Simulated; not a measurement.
# Se4Cd4Tl4, PBE: a self-consistent calculation at fixed positions

Program: an electronic-structure code (development build), plane waves with its own PAW datasets. The cell is a known structure type with other elements put in, then strained and with its atoms displaced. It was generated, and needn't be a real material.

## Input

Lengths are in Å, energies in eV and positions fractional. Keys for the starting density, mixing and convergence are left out.

```yaml
crystal:
  lattice:
    - [7.326426, -0.009727, 0.155847]
    - [-0.006034, 4.753528, 0.107904]
    - [0.181164, 0.202196, 9.087848]
  atoms:
    - { symbol: Se, position: [0.280182, 0.298485, 0.127225] }
    - { symbol: Se, position: [0.243532, 0.821307, 0.64352] }
    - { symbol: Se, position: [0.778499, 0.276765, 0.390412] }
    - { symbol: Se, position: [0.661493, 0.814784, 0.895881] }
    - { symbol: Cd, position: [0.681234, 0.252133, 0.082706] }
    - { symbol: Cd, position: [0.864369, 0.769025, 0.589484] }
    - { symbol: Cd, position: [0.13788, 0.293105, 0.418788] }
    - { symbol: Cd, position: [0.35797, 0.645731, 0.898263] }
    - { symbol: Tl, position: [0.566562, 0.232294, 0.660718] }
    - { symbol: Tl, position: [0.996665, 0.709868, 0.202226] }
    - { symbol: Tl, position: [0.993101, 0.226267, 0.817053] }
    - { symbol: Tl, position: [0.479467, 0.769336, 0.340987] }
kpoints:
  mp_grid: { grid: [3, 4, 2], shift: [0.0, 0.0, 0.5] }
magnetization:
  spin_polarized: false
scf:
  occupations: { method: fermi_dirac }
  lower_state_search: "off"
hamiltonian:
  pseudopotentials: { kind: paw }
  xc: pbe
basis:
  ecutwfc: 420
```

## Result

- Free energy: -100671.9127 eV per cell, -8389.3261 eV per atom (its zero depends on the PAW datasets)
- Energy extrapolated to zero smearing: -100671.8493 eV per cell
- Valence electrons: 196
- k-points at the start of the run: 12
- Spin: not polarised

Electrons near each atom are the smooth valence density's integral over a sphere (radii in Å: Se 1.40, Cd 1.40, Tl 1.40). The spheres may overlap, only waves up to 11 Å⁻¹ are summed, and the values aren't ionic charges.

| Atom | Electrons |
|---|---|
| Se 1 | 14.95 |
| Se 2 | 14.93 |
| Se 3 | 14.96 |
| Se 4 | 15.08 |
| Cd 5 | 18.62 |
| Cd 6 | 18.66 |
| Cd 7 | 18.71 |
| Cd 8 | 18.88 |
| Tl 9 | 11.27 |
| Tl 10 | 11.24 |
| Tl 11 | 11.22 |
| Tl 12 | 11.19 |

Long-wave Fourier components of the smooth valence density, as its integral over the cell times exp(-iG·r), in electrons:

| h k l | d, Å | Re | Im |
|---|---|---|---|
| 0 0 1 | 9.075 | -3.82 | 2.92 |
| 1 0 0 | 7.322 | -1.55 | 3.93 |
| 1 0 1 | 5.817 | -26.8 | -6.04 |
| 1 0 -1 | 5.587 | -26.9 | 5.88 |
| 0 1 0 | 4.750 | -6.76 | -4.83 |
| 0 0 2 | 4.537 | 9.00 | 2.11 |
| 0 1 1 | 4.288 | -40.6 | 11.0 |
| 0 1 -1 | 4.133 | 25.3 | -13.7 |
| 1 -1 0 | 3.992 | -7.78 | 19.8 |
| 1 1 0 | 3.978 | 7.08 | 5.33 |
| 1 0 2 | 3.930 | -2.29 | 3.62 |
| 1 0 -2 | 3.788 | -4.89 | 15.1 |
| 1 1 1 | 3.726 | 12.3 | 20.3 |
| 1 -1 -1 | 3.675 | 4.88 | 12.5 |

This state isn't known to be the ground state.
